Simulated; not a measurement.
# I6Dy2, a composed functional +U: a self-consistent calculation at fixed positions

Program: an electronic-structure code (development build), plane waves with its own PAW datasets. The cell is a known structure type with other elements put in, at an estimated volume. It was generated, and needn't be a real material.

## Input

Lengths are in Å, energies in eV and positions fractional. Keys for the starting density, mixing and convergence are left out.

```yaml
crystal:
  lattice:
    - [4.319765, 0.0, 0.0]
    - [2.159882, -6.687372, 0.0]
    - [0.0, 0.0, -9.630042]
  symmetry: { detect: false, time_reversal: true }
  atoms:
    - { symbol: I, position: [0.5864, 0.8272, 0.75] }
    - { symbol: I, position: [0.4136, 0.1728, 0.25] }
    - { symbol: I, position: [0.1479, 0.7042, 0.4335] }
    - { symbol: I, position: [0.8521, 0.2958, 0.9335] }
    - { symbol: I, position: [0.8521, 0.2958, 0.5665] }
    - { symbol: I, position: [0.1479, 0.7042, 0.0665] }
    - { symbol: Dy, position: [0.2432, 0.5136, 0.75] }
    - { symbol: Dy, position: [0.7568, 0.4864, 0.25] }
kpoints:
  mp_grid: { grid: [5, 3, 2], shift: [0.0, 0.0, 0.0] }
magnetization:
  spin_polarized: false
scf:
  occupations: { method: gaussian, width: 0.0746 }
hamiltonian:
  pseudopotentials: { kind: paw }
  xc:
    exchange: { pbe: { weight: 1.0, kappa: 0.625, mu: 0.1595 } }
    correlation: lyp
  hubbard:
    projectors: all-electron-ortho-atomic
    sites: [{ species: Dy, l: f, u_eff: 2.84 }]
basis:
  ecutwfc: 420
```

## Result

- Free energy: -65735.2982 eV per cell, -8216.9123 eV per atom (its zero depends on the PAW datasets)
- Energy extrapolated to zero smearing: -65735.2733 eV per cell
- Valence electrons: 142
- k-points at the start of the run: 16
- Spin: not polarised

Electrons near each atom are the smooth valence density's integral over a sphere (radii in Å: I 1.40, Dy 1.40). The spheres may overlap, only waves up to 11 Å⁻¹ are summed, and the values aren't ionic charges.

| Atom | Electrons |
|---|---|
| I 1 | 15.13 |
| I 2 | 15.13 |
| I 3 | 15.13 |
| I 4 | 15.13 |
| I 5 | 15.13 |
| I 6 | 15.14 |
| Dy 7 | 17.81 |
| Dy 8 | 17.82 |

Eigenvalues of the Hubbard occupation matrices (for one spin):

- Dy 7 4f: 0.01 0.02 0.76 1.00 1.00 1.00 1.00
- Dy 8 4f: 0.01 0.02 0.76 1.00 1.00 1.00 1.00

Long-wave Fourier components of the smooth valence density, as the integral over the cell of the density times exp(-iG·r), in electrons:

| h k l | d, Å | Re | Im |
|---|---|---|---|
| 0 1 0 | 6.687 | -38.3 | 0.01 |
| 0 1 1 | 5.493 | -5.95 | 0.01 |
| 0 1 -1 | 5.493 | 5.95 | 0.01 |
| 0 0 2 | 4.815 | -22.9 | -0.01 |
| 1 0 0 | 4.111 | 9.87 | -0.02 |
| 1 1 0 | 4.111 | 9.87 | 0.02 |
| 0 1 2 | 3.908 | 8.68 | 0.00 |
| 0 1 -2 | 3.908 | 8.64 | 0.00 |
| 1 0 1 | 3.781 | 0.83 | 0.00 |
| 1 0 -1 | 3.781 | -0.81 | -0.01 |
| 1 1 1 | 3.781 | -0.81 | 0.01 |
| 1 1 -1 | 3.781 | 0.83 | 0.00 |
| 0 2 0 | 3.344 | -22.7 | -0.03 |
| 0 2 1 | 3.159 | -22.3 | 0.00 |

This state isn't known to be the ground state. Spin polarisation was switched off, and a magnetic state may lie much lower.
